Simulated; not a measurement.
# O10Pb4V2, a composed functional: a self-consistent calculation at fixed positions

Program: an electronic-structure code (development build), plane waves with its own PAW datasets. The cell is a known structure type with other elements put in, at an estimated volume. It was generated, and needn't be a real material.

## Input

Lengths are in Å, energies in eV and positions fractional. Keys for the starting density, mixing and convergence are left out.

```yaml
crystal:
  lattice:
    - [0.0, 5.74221798, 0.0]
    - [7.12505058, -2.8711095, 0.0]
    - [3.0914077, 0.0, -6.53107264]
  atoms:
    - { symbol: O, position: [0.0894, 0.7046, 0.7757] }
    - { symbol: O, position: [0.3848, 0.2954, 0.2243] }
    - { symbol: O, position: [0.9106, 0.2954, 0.2243] }
    - { symbol: O, position: [0.6152, 0.7046, 0.7757] }
    - { symbol: Pb, position: [0.1438, 0.2876, 0.8854] }
    - { symbol: Pb, position: [0.8562, 0.7124, 0.1146] }
    - { symbol: Pb, position: [0.5203, 0.0406, 0.7308] }
    - { symbol: Pb, position: [0.4797, 0.9594, 0.2692] }
    - { symbol: V, position: [0.8298, 0.6596, 0.6615] }
    - { symbol: V, position: [0.1702, 0.3404, 0.3385] }
    - { symbol: O, position: [0.254, 0.0, 0.0] }
    - { symbol: O, position: [0.746, 0.0, 0.0] }
    - { symbol: O, position: [0.0911, 0.1822, 0.5934] }
    - { symbol: O, position: [0.9089, 0.8178, 0.4066] }
    - { symbol: O, position: [0.7039, 0.4078, 0.7013] }
    - { symbol: O, position: [0.2961, 0.5922, 0.2987] }
kpoints:
  mp_grid: { grid: [4, 3, 3], shift: [0.5, 0.5, 0.0] }
magnetization:
  spin_polarized: false
scf:
  occupations: { method: fermi_dirac }
  lower_state_search: "off"
hamiltonian:
  pseudopotentials: { kind: paw }
  xc: { exchange: b88, correlation: lda }
basis:
  ecutwfc: 420
```

## Result

- Free energy: -59841.0522 eV per cell, -3740.0658 eV per atom (its zero depends on the PAW datasets)
- Energy extrapolated to zero smearing: -59840.8869 eV per cell
- Valence electrons: 142
- k-points at the start of the run: 18
- Spin: not polarised

Electrons near each atom are the smooth valence density's integral over a sphere (radii in Å: O 0.95, Pb 1.40, V 1.40). The spheres may overlap, only waves up to 11 Å⁻¹ are summed, and the values aren't ionic charges.

| Atom | Electrons |
|---|---|
| O 1 | 5.68 |
| O 2 | 5.68 |
| O 3 | 5.68 |
| O 4 | 5.68 |
| Pb 5 | 11.78 |
| Pb 6 | 11.78 |
| Pb 7 | 11.80 |
| Pb 8 | 11.80 |
| V 9 | 15.09 |
| V 10 | 15.09 |
| O 11 | 5.63 |
| O 12 | 5.63 |
| O 13 | 5.69 |
| O 14 | 5.69 |
| O 15 | 5.70 |
| O 16 | 5.70 |

Long-wave Fourier components of the smooth valence density, as its integral over the cell times exp(-iG·r), in electrons:

| h k l | d, Å | Re | Im |
|---|---|---|---|
| 0 0 1 | 6.531 | 4.97 | 0.00 |
| 0 1 0 | 6.440 | 5.05 | 0.00 |
| 0 1 1 | 6.062 | 3.39 | 0.00 |
| 1 0 0 | 5.245 | 9.17 | 0.00 |
| 1 -1 0 | 5.245 | 9.17 | 0.00 |
| 1 0 1 | 4.489 | -15.2 | 0.00 |
| 1 -1 -1 | 4.489 | -15.2 | 0.00 |
| 0 1 -1 | 3.838 | 14.4 | 0.00 |
| 1 -1 1 | 3.780 | 13.9 | 0.00 |
| 1 0 -1 | 3.780 | 13.9 | 0.00 |
| 0 1 2 | 3.599 | 23.3 | 0.00 |
| 1 1 1 | 3.592 | 8.51 | 0.00 |
| 1 -2 -1 | 3.592 | 8.51 | 0.00 |
| 0 2 1 | 3.553 | 25.3 | 0.00 |

This state isn't known to be the ground state.
